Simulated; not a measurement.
# P2O7Cu2, PBE: a self-consistent calculation at fixed positions

Program: an electronic-structure code (development build), plane waves with its own PAW datasets. The cell is strained, with displaced atoms. It was generated, and needn't be a real material.

## Input

Lengths are in Å, energies in eV and positions fractional. Keys for the starting density, mixing and convergence are left out.

```yaml
crystal:
  lattice:
    - [3.363384, 3.768103, 0.078397]
    - [3.51712, -3.89739, -0.028674]
    - [1.458516, -0.085116, -4.409554]
  atoms:
    - { symbol: P, position: [0.198553, 0.195427, 0.073911] }
    - { symbol: P, position: [0.786691, 0.79274, 0.906572] }
    - { symbol: O, position: [0.015216, 0.985254, 0.987321] }
    - { symbol: O, position: [0.347235, 0.065683, 0.256632] }
    - { symbol: O, position: [0.953397, 0.635539, 0.732773] }
    - { symbol: O, position: [0.640133, 0.959813, 0.753115] }
    - { symbol: O, position: [0.032401, 0.370952, 0.268504] }
    - { symbol: O, position: [0.369271, 0.382935, 0.784795] }
    - { symbol: O, position: [0.639237, 0.62318, 0.212761] }
    - { symbol: Cu, position: [0.308754, 0.679548, 0.509021] }
    - { symbol: Cu, position: [0.693476, 0.315619, 0.508748] }
kpoints:
  mp_grid: { grid: [4, 4, 4], shift: [0.5, 0.5, 0.0] }
magnetization:
  spin_polarized: false
scf:
  occupations: { method: fermi_dirac }
  lower_state_search: "off"
hamiltonian:
  pseudopotentials: { kind: paw }
  xc: pbe
basis:
  ecutwfc: 420
```

## Result

- Free energy: -18730.5918 eV per cell, -1702.7811 eV per atom (its zero depends on the PAW datasets)
- Energy extrapolated to zero smearing: -18730.4988 eV per cell
- Valence electrons: 90
- k-points at the start of the run: 32
- Spin: not polarised

Electrons near each atom are the smooth valence density's integral over a sphere (radii in Å: P 1.39, O 0.95, Cu 1.40). The spheres may overlap, only waves up to 11 Å⁻¹ are summed, and the values aren't ionic charges.

| Atom | Electrons |
|---|---|
| P 1 | 10.60 |
| P 2 | 10.83 |
| O 3 | 6.12 |
| O 4 | 6.12 |
| O 5 | 5.96 |
| O 6 | 6.11 |
| O 7 | 5.82 |
| O 8 | 5.97 |
| O 9 | 5.96 |
| Cu 10 | 18.93 |
| Cu 11 | 19.13 |

Long-wave Fourier components of the smooth valence density, as its integral over the cell times exp(-iG·r), in electrons:

| h k l | d, Å | Re | Im |
|---|---|---|---|
| 0 1 0 | 5.048 | -11.7 | -0.16 |
| 1 0 0 | 4.908 | -8.05 | 0.01 |
| 0 0 1 | 4.419 | -21.7 | 2.52 |
| 0 1 1 | 3.844 | 12.0 | 0.72 |
| 1 -1 0 | 3.830 | -10.5 | -1.21 |
| 1 0 1 | 3.697 | 9.22 | -1.17 |
| 1 1 0 | 3.273 | 15.4 | 0.12 |
| 1 1 1 | 3.128 | -46.2 | 1.89 |
| 1 0 -1 | 2.984 | 17.3 | 0.51 |
| 0 1 -1 | 2.971 | 21.3 | 0.82 |
| 1 -1 -1 | 2.934 | 30.8 | 0.07 |
| 1 -1 1 | 2.856 | 27.3 | -2.16 |
| 0 2 0 | 2.524 | -9.22 | -0.95 |
| 0 2 1 | 2.480 | 14.7 | 1.15 |

This state isn't known to be the ground state.
